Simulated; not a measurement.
# Be2K2N8F, PBE: a self-consistent calculation at fixed positions

Program: an electronic-structure code (development build), plane waves with its own PAW datasets. The cell is a known structure type with other elements put in, then strained and with its atoms displaced. It was generated, and needn't be a real material.

## Input

Lengths are in Å, energies in eV and positions fractional. Keys for the starting density, mixing and convergence are left out.

```yaml
crystal:
  lattice:
    - [5.193809, 0.063004, 0.006219]
    - [-2.542341, 4.330403, -0.158958]
    - [-2.570927, 1.197034, 6.263533]
  atoms:
    - { symbol: Be, position: [0.405864, 0.593661, 0.223733] }
    - { symbol: Be, position: [0.58881, 0.404101, 0.773222] }
    - { symbol: K, position: [0.207176, 0.792466, 0.619562] }
    - { symbol: K, position: [0.800438, 0.200855, 0.391218] }
    - { symbol: "N", position: [0.312654, 0.656217, 0.984763] }
    - { symbol: "N", position: [0.665463, 0.330759, 0.01188] }
    - { symbol: F, position: [0.991466, 0.989642, 0.00634] }
    - { symbol: "N", position: [0.270896, 0.719572, 0.298956] }
    - { symbol: "N", position: [0.261748, 0.256664, 0.293993] }
    - { symbol: "N", position: [0.728496, 0.716916, 0.2924] }
    - { symbol: "N", position: [0.733115, 0.282751, 0.70929] }
    - { symbol: "N", position: [0.25404, 0.272199, 0.702435] }
    - { symbol: "N", position: [0.726577, 0.741416, 0.70827] }
kpoints:
  mp_grid: { grid: [4, 4, 3], shift: [0.5, 0.0, 0.0] }
magnetization:
  spin_polarized: false
scf:
  occupations: { method: fermi_dirac }
  lower_state_search: "off"
hamiltonian:
  pseudopotentials: { kind: paw }
  xc: pbe
basis:
  ecutwfc: 420
```

## Result

- Free energy: -7107.1956 eV per cell, -546.7074 eV per atom (its zero depends on the PAW datasets)
- Energy extrapolated to zero smearing: -7107.0028 eV per cell
- Valence electrons: 69
- k-points at the start of the run: 24
- Spin: not polarised

Electrons near each atom are the smooth valence density's integral over a sphere (radii in Å: Be 1.31, K 1.40, N 1.02, F 0.96). The spheres may overlap, only waves up to 11 Å⁻¹ are summed, and the values aren't ionic charges.

| Atom | Electrons |
|---|---|
| Be 1 | 6.71 |
| Be 2 | 6.65 |
| K 3 | 8.15 |
| K 4 | 8.13 |
| N 5 | 4.36 |
| N 6 | 4.35 |
| F 7 | 6.45 |
| N 8 | 4.47 |
| N 9 | 4.42 |
| N 10 | 4.49 |
| N 11 | 4.49 |
| N 12 | 4.47 |
| N 13 | 4.43 |

Long-wave Fourier components of the smooth valence density, as its integral over the cell times exp(-iG·r), in electrons:

| h k l | d, Å | Re | Im |
|---|---|---|---|
| 0 0 1 | 6.306 | -2.87 | 0.28 |
| 1 0 0 | 4.353 | 2.02 | -0.10 |
| 0 1 0 | 4.309 | 0.47 | 0.27 |
| 1 -1 -1 | 4.260 | 0.68 | 0.00 |
| 1 0 -1 | 4.125 | 0.25 | 0.38 |
| 1 -1 0 | 4.060 | 0.40 | 0.75 |
| 0 1 1 | 3.851 | 0.04 | 0.20 |
| 0 1 -1 | 3.323 | 0.19 | 0.62 |
| 1 0 1 | 3.210 | 0.47 | 0.14 |
| 1 -1 -2 | 3.165 | 1.02 | 0.57 |
| 0 0 2 | 3.153 | -5.18 | -0.25 |
| 1 0 -2 | 2.948 | 11.2 | 0.77 |
| 1 -1 1 | 2.930 | 11.9 | -1.40 |
| 0 1 2 | 2.760 | 10.6 | -0.77 |

This state isn't known to be the ground state.
